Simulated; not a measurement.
# NdBeH3, r2SCAN: a self-consistent calculation at fixed positions

Program: an electronic-structure code (development build), plane waves with its own PAW datasets. The cell is a known structure type with other elements put in, then strained and with its atoms displaced. It was generated, and needn't be a real material.

## Input

Lengths are in Å, energies in eV and positions fractional. Keys for the starting density, mixing and convergence are left out.

```yaml
crystal:
  lattice:
    - [3.379944, -0.010721, -0.00641]
    - [-0.010721, 3.355619, -0.008252]
    - [-0.00641, -0.008252, 3.38145]
  atoms:
    - { symbol: Nd, position: [0.514201, 0.480682, 0.483455] }
    - { symbol: Be, position: [0.989294, 0.015407, 0.990893] }
    - { symbol: H, position: [0.010774, 0.993772, 0.515422] }
    - { symbol: H, position: [0.493829, 0.973208, 0.004941] }
    - { symbol: H, position: [0.023745, 0.517694, 0.010075] }
kpoints:
  mp_grid: { grid: [5, 5, 5], shift: [0.0, 0.0, 0.5] }
magnetization:
  spin_polarized: false
scf:
  occupations: { method: fermi_dirac }
  lower_state_search: standard
hamiltonian:
  pseudopotentials: { kind: paw }
  xc: r2scan
basis:
  ecutwfc: 500
```

## Result

- Free energy: -7484.5993 eV per cell, -1496.9199 eV per atom (its zero depends on the PAW datasets)
- Energy extrapolated to zero smearing: -7484.4691 eV per cell
- Valence electrons: 19
- k-points at the start of the run: 63
- Spin: not polarised

Electrons near each atom are the smooth valence density's integral over a sphere (radii in Å: Nd 1.40, Be 1.31, H 0.66). The spheres may overlap, only waves up to 11 Å⁻¹ are summed, and the values aren't ionic charges.

| Atom | Electrons |
|---|---|
| Nd 1 | 11.86 |
| Be 2 | 2.43 |
| H 3 | 0.71 |
| H 4 | 0.71 |
| H 5 | 0.71 |

Long-wave Fourier components of the smooth valence density, as its integral over the cell times exp(-iG·r), in electrons:

| h k l | d, Å | Re | Im |
|---|---|---|---|
| 0 0 1 | 3.381 | -5.99 | -0.77 |
| 1 0 0 | 3.380 | -6.02 | 0.56 |
| 0 1 0 | 3.356 | -5.98 | -0.79 |
| 1 0 -1 | 2.395 | 4.21 | -1.00 |
| 1 -1 0 | 2.389 | 4.23 | -0.89 |
| 0 1 -1 | 2.388 | 4.31 | 0.09 |
| 1 0 1 | 2.386 | 4.25 | 0.08 |
| 0 1 1 | 2.376 | 4.16 | 1.25 |
| 1 1 0 | 2.374 | 4.31 | 0.16 |
| 1 -1 1 | 1.952 | -4.19 | 0.54 |
| 1 -1 -1 | 1.950 | -4.07 | 0.93 |
| 1 1 -1 | 1.948 | -4.18 | 0.15 |
| 1 1 1 | 1.937 | -4.10 | -0.25 |
| 0 0 2 | 1.691 | 2.75 | 0.23 |

This state isn't known to be the ground state.
